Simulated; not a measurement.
# Cu8Nd4, r2SCAN +U: a self-consistent calculation at fixed positions

Program: an electronic-structure code (development build), plane waves with its own PAW datasets. The cell matches entry 1527433 of the Crystallography Open Database, at 1.020 times its volume per atom.

## Input

Lengths are in Å, energies in eV and positions fractional. Keys for the starting density, mixing and convergence are left out.

```yaml
crystal:
  lattice:
    - [-2.20661747, 3.53950643, 3.7341828]
    - [4.41323494, -7.07901286, 7.46836561]
    - [2.20661747, 3.53950643, -3.7341828]
  atoms:
    - { symbol: Cu, position: [0.2165, 0.08295, 0.0506] }
    - { symbol: Cu, position: [0.2165, 0.58295, 0.0506] }
    - { symbol: Cu, position: [0.6153, 0.08295, 0.4494] }
    - { symbol: Cu, position: [0.6153, 0.58295, 0.4494] }
    - { symbol: Cu, position: [0.7835, 0.41705, 0.9494] }
    - { symbol: Cu, position: [0.7835, 0.91705, 0.9494] }
    - { symbol: Cu, position: [0.3847, 0.41705, 0.5506] }
    - { symbol: Cu, position: [0.3847, 0.91705, 0.5506] }
    - { symbol: Nd, position: [0.7883, 0.26915, 0.25] }
    - { symbol: Nd, position: [0.7883, 0.76915, 0.25] }
    - { symbol: Nd, position: [0.2117, 0.23085, 0.75] }
    - { symbol: Nd, position: [0.2117, 0.73085, 0.75] }
kpoints:
  mp_grid: { grid: [4, 3, 5], shift: [0.5, 0.0, 0.0] }
magnetization:
  spin_polarized: true
scf:
  occupations: { method: fermi_dirac }
hamiltonian:
  pseudopotentials: { kind: paw }
  xc: r2scan
  hubbard:
    projectors: all-electron-ortho-atomic
    sites:
      - { species: Cu, l: d, u_eff: 5.57 }
      - { species: Nd, l: f, u_eff: 6.41 }
basis:
  ecutwfc: 500
```

## Result

- Free energy: -82426.9678 eV per cell, -6868.9140 eV per atom (its zero depends on the PAW datasets)
- Energy extrapolated to zero smearing: -82426.8356 eV per cell
- Valence electrons: 208
- k-points at the start of the run: 30
- Spin: collinear

Electrons near each atom are the smooth valence density's integral over a sphere (radii in Å: Cu 1.40, Nd 1.40). The spheres may overlap, only waves up to 11 Å⁻¹ are summed, and the values aren't ionic charges. The spin moments are the program's own, from other spheres that don't overlap.

| Atom | Electrons | Spin moment, μB |
|---|---|---|
| Cu 1 | 18.60 | 0.01 |
| Cu 2 | 18.60 | 0.01 |
| Cu 3 | 18.60 | 0.01 |
| Cu 4 | 18.60 | 0.01 |
| Cu 5 | 18.60 | 0.01 |
| Cu 6 | 18.60 | 0.01 |
| Cu 7 | 18.60 | 0.01 |
| Cu 8 | 18.60 | 0.01 |
| Nd 9 | 11.51 | 3.17 |
| Nd 10 | 11.51 | 3.17 |
| Nd 11 | 11.51 | 3.17 |
| Nd 12 | 11.51 | 3.17 |

Long-wave Fourier components of the smooth valence density, as its integral over the cell times exp(-iG·r), in electrons:

| h k l | d, Å | Re | Im |
|---|---|---|---|
| 0 2 -1 | 5.138 | 27.5 | 0.00 |
| 1 0 0 | 5.138 | -27.5 | 0.00 |
| 0 2 0 | 3.799 | 32.4 | 0.00 |
| 1 0 -1 | 3.799 | 32.4 | 0.00 |
| 1 2 -1 | 3.734 | -33.6 | 0.00 |
| 1 -2 1 | 3.539 | 69.9 | 0.00 |
| 0 4 -1 | 2.644 | 39.8 | 0.00 |
| 1 2 0 | 2.644 | -39.8 | 0.00 |
| 1 2 -2 | 2.644 | 39.8 | 0.00 |
| 2 0 -1 | 2.644 | -39.8 | 0.00 |
| 1 0 1 | 2.590 | 64.5 | 0.00 |
| 1 -4 1 | 2.590 | 64.5 | 0.00 |
| 0 2 -2 | 2.590 | 64.5 | 0.00 |
| 2 -2 0 | 2.590 | 64.5 | 0.00 |

This state isn't known to be the ground state. An open f shell has many self-consistent states, and a run often ends in a higher one.
